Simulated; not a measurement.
# I2NC5H3, r2SCAN with spin-orbit coupling: a self-consistent calculation at fixed positions

Program: an electronic-structure code (development build), plane waves with its own PAW datasets. The cell is strained, with displaced atoms. It was generated, and needn't be a real material.

## Input

Lengths are in Å, energies in eV and positions fractional. Keys for the starting density, mixing and convergence are left out.

```yaml
crystal:
  lattice:
    - [-3.451836, 0.001757, 3.11964]
    - [3.423857, -0.033603, 3.088915]
    - [-0.058193, 8.685665, 3.06056]
  atoms:
    - { symbol: I, position: [0.002564, 0.057122, 0.64637] }
    - { symbol: I, position: [0.655637, 0.688617, 0.351256] }
    - { symbol: "N", position: [0.793247, 0.795843, 0.006592] }
    - { symbol: C, position: [0.728194, 0.757508, 0.868962] }
    - { symbol: C, position: [0.599983, 0.586321, 0.12674] }
    - { symbol: C, position: [0.512768, 0.512031, 0.856675] }
    - { symbol: C, position: [0.393713, 0.407905, 0.146704] }
    - { symbol: H, position: [0.468755, 0.50048, 0.752428] }
    - { symbol: H, position: [0.24534, 0.24712, 0.256678] }
    - { symbol: C, position: [0.368237, 0.339293, 5.7e-05] }
    - { symbol: H, position: [0.160824, 0.153708, 0.002605] }
kpoints:
  mp_grid: { grid: [4, 4, 2], shift: [0.0, 0.5, 0.0] }
magnetization:
  noncollinear: true
  spin_orbit: true
scf:
  occupations: { method: fermi_dirac, width: 0.0498 }
hamiltonian:
  pseudopotentials: { kind: paw_fr }
  xc: r2scan
basis:
  ecutwfc: 500
```

## Result

- Free energy: -16718.2658 eV per cell, -1519.8423 eV per atom (its zero depends on the PAW datasets)
- Energy extrapolated to zero smearing: -16718.2658 eV per cell
- Valence electrons: 62
- k-points at the start of the run: 16
- Spin: spinor wavefunctions, with every site's spin moment under 0.01 μB

Electrons near each atom are the smooth valence density's integral over a sphere (radii in Å: I 1.40, N 1.02, C 1.06, H 0.66). The spheres may overlap, only waves up to 11 Å⁻¹ are summed, and the values aren't ionic charges.

| Atom | Electrons |
|---|---|
| I 1 | 15.05 |
| I 2 | 15.09 |
| N 3 | 5.30 |
| C 4 | 4.22 |
| C 5 | 5.00 |
| C 6 | 4.66 |
| C 7 | 5.06 |
| H 8 | 0.93 |
| H 9 | 0.78 |
| C 10 | 4.46 |
| H 11 | 0.72 |

Long-wave Fourier components of the smooth valence density, as its integral over the cell times exp(-iG·r), in electrons:

| h k l | d, Å | Re | Im |
|---|---|---|---|
| 0 0 1 | 8.701 | 0.09 | -0.38 |
| 1 0 0 | 4.474 | -3.88 | 13.9 |
| 1 0 1 | 4.472 | -3.63 | 13.4 |
| 0 1 0 | 4.451 | -1.56 | 10.6 |
| 0 1 1 | 4.420 | 0.55 | 12.9 |
| 0 0 2 | 4.351 | -2.70 | -0.35 |
| 0 1 -1 | 3.623 | -17.7 | -14.1 |
| 1 0 -1 | 3.619 | -13.6 | -17.3 |
| 1 0 2 | 3.617 | -11.6 | -17.1 |
| 0 1 2 | 3.573 | -16.3 | -13.3 |
| 1 -1 0 | 3.438 | 39.8 | 6.19 |
| 1 -1 1 | 3.208 | -0.76 | -4.17 |
| 1 -1 -1 | 3.186 | 2.15 | -2.89 |
| 1 1 1 | 3.104 | -8.22 | 23.1 |

This state isn't known to be the ground state.
